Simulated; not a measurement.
# F6CdPt, PBE: a self-consistent calculation at fixed positions

Program: an electronic-structure code (development build), plane waves with its own PAW datasets. The cell matches entry 1536607 of the Crystallography Open Database, at 0.972 times its volume per atom.

## Input

Lengths are in Å, energies in eV and positions fractional. Keys for the starting density, mixing and convergence are left out.

```yaml
crystal:
  lattice:
    - [5.069922, 0.0, 0.0]
    - [-2.534961, 4.390683, 0.0]
    - [-2.534961, 1.463561, 4.828541]
  atoms:
    - { symbol: F, position: [0.248, 0.085, 0.787] }
    - { symbol: F, position: [0.915, 0.376, 0.787] }
    - { symbol: F, position: [0.624, 0.752, 0.787] }
    - { symbol: F, position: [0.752, 0.915, 0.213] }
    - { symbol: F, position: [0.085, 0.624, 0.213] }
    - { symbol: F, position: [0.376, 0.248, 0.213] }
    - { symbol: Cd, position: [0.5, 0.5, 0.5] }
    - { symbol: Pt, position: [0.0, 0.0, 0.0] }
kpoints:
  mp_grid: { grid: [4, 4, 4], shift: [0.0, 0.0, 0.5] }
magnetization:
  spin_polarized: false
scf:
  occupations: { method: fermi_dirac, width: 0.011 }
  lower_state_search: "off"
hamiltonian:
  pseudopotentials: { kind: paw }
  xc: pbe
basis:
  ecutwfc: 420
```

## Result

- Free energy: -25623.9011 eV per cell, -3202.9876 eV per atom (its zero depends on the PAW datasets)
- Energy extrapolated to zero smearing: -25623.9011 eV per cell
- Valence electrons: 80
- k-points at the start of the run: 12
- Spin: not polarised

Electrons near each atom are the smooth valence density's integral over a sphere (radii in Å: F 0.96, Cd 1.40, Pt 1.40). The spheres may overlap, only waves up to 11 Å⁻¹ are summed, and the values aren't ionic charges.

| Atom | Electrons |
|---|---|
| F 1 | 6.76 |
| F 2 | 6.76 |
| F 3 | 6.76 |
| F 4 | 6.76 |
| F 5 | 6.76 |
| F 6 | 6.76 |
| Cd 7 | 18.68 |
| Pt 8 | 18.09 |

Long-wave Fourier components of the smooth valence density, as its integral over the cell times exp(-iG·r), in electrons:

| h k l | d, Å | Re | Im |
|---|---|---|---|
| 0 0 1 | 4.829 | 6.44 | 0.00 |
| 1 0 0 | 4.202 | -0.57 | 0.00 |
| 0 1 0 | 4.202 | -0.57 | 0.00 |
| 1 -1 -1 | 4.202 | -0.57 | 0.00 |
| 0 1 1 | 3.755 | 30.4 | 0.00 |
| 1 0 -1 | 3.755 | 30.4 | 0.00 |
| 1 -1 0 | 3.755 | 30.4 | 0.00 |
| 0 1 -1 | 2.794 | 20.9 | 0.00 |
| 1 0 1 | 2.794 | 20.9 | 0.00 |
| 1 -1 -2 | 2.794 | 20.9 | 0.00 |
| 2 -1 -1 | 2.535 | 6.55 | 0.00 |
| 1 1 0 | 2.535 | 6.55 | 0.00 |
| 1 -2 -1 | 2.535 | 6.55 | 0.00 |
| 0 1 2 | 2.418 | -3.51 | 0.00 |

This state isn't known to be the ground state.
